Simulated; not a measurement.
# CaMgC2O5, PBE: a self-consistent calculation at fixed positions

Program: an electronic-structure code (development build), plane waves with its own PAW datasets. The cell is a crystal's, with a point defect. It was generated, and needn't be a real material.

## Input

Lengths are in Å, energies in eV and positions fractional. Keys for the starting density, mixing and convergence are left out.

```yaml
crystal:
  lattice:
    - [2.417003, 4.185199, 0.00098]
    - [-2.416986, 4.18519, -0.001892]
    - [0.003186, -2.790714, 5.368141]
  atoms:
    - { symbol: Ca, position: [0.995829, 0.965527, 0.985662] }
    - { symbol: Mg, position: [0.467744, 0.482912, 0.468056] }
    - { symbol: C, position: [0.267662, 0.21616, 0.752277] }
    - { symbol: C, position: [0.716768, 0.781385, 0.265695] }
    - { symbol: O, position: [0.314249, 0.450614, 0.721244] }
    - { symbol: O, position: [0.954853, 0.290868, 0.734002] }
    - { symbol: O, position: [0.528919, 0.02818, 0.274254] }
    - { symbol: O, position: [0.705845, 0.515597, 0.244588] }
    - { symbol: O, position: [0.025835, 0.723835, 0.265999] }
kpoints:
  mp_grid: { grid: [5, 5, 4], shift: [0.5, 0.5, 0.0] }
magnetization:
  spin_polarized: true
scf:
  occupations: { method: gaussian, width: 0.1825 }
hamiltonian:
  pseudopotentials: { kind: paw }
  xc: pbe
total_charge: -1
basis:
  ecutwfc: 420
```

## Result

- Free energy: -7072.9637 eV per cell, -785.8849 eV per atom (its zero depends on the PAW datasets)
- Energy extrapolated to zero smearing: -7072.9582 eV per cell
- Valence electrons: 59
- k-points at the start of the run: 51
- Spin: collinear
- Total spin moment of the cell: about 0.9 μB

Electrons near each atom are the smooth valence density's integral over a sphere (radii in Å: Ca 1.40, Mg 1.40, C 1.06, O 0.95). The spheres may overlap, only waves up to 11 Å⁻¹ are summed, and the values aren't ionic charges. The spin moments are the program's own, from other spheres that don't overlap.

| Atom | Electrons | Spin moment, μB |
|---|---|---|
| Ca 1 | 8.49 | 0.04 |
| Mg 2 | 9.56 | 0.01 |
| C 3 | 4.79 | 0.15 |
| C 4 | 6.87 | 0.01 |
| O 5 | 5.93 | 0.05 |
| O 6 | 5.91 | 0.06 |
| O 7 | 6.40 | 0.01 |
| O 8 | 6.04 | 0.01 |
| O 9 | 5.95 | 0.00 |

Long-wave Fourier components of the smooth valence density, as its integral over the cell times exp(-iG·r), in electrons:

| h k l | d, Å | Re | Im |
|---|---|---|---|
| 0 0 1 | 5.368 | -3.56 | -6.17 |
| 1 0 0 | 4.052 | -0.31 | 0.02 |
| 1 1 -1 | 4.051 | -2.49 | -5.30 |
| 0 1 0 | 4.050 | -7.07 | -1.44 |
| 0 1 -1 | 3.716 | -1.62 | 4.91 |
| 1 1 0 | 3.713 | 5.33 | 5.43 |
| 1 0 -1 | 3.713 | 1.22 | -3.98 |
| 1 0 1 | 2.903 | 22.9 | 7.46 |
| 1 1 -2 | 2.902 | 20.0 | 0.67 |
| 0 1 1 | 2.900 | 25.4 | -0.36 |
| 0 0 2 | 2.684 | -12.6 | 3.54 |
| 0 1 -2 | 2.554 | 5.09 | 0.37 |
| 1 1 1 | 2.552 | 1.21 | 0.70 |
| 1 0 -2 | 2.551 | -1.17 | -0.27 |

This state isn't known to be the ground state.
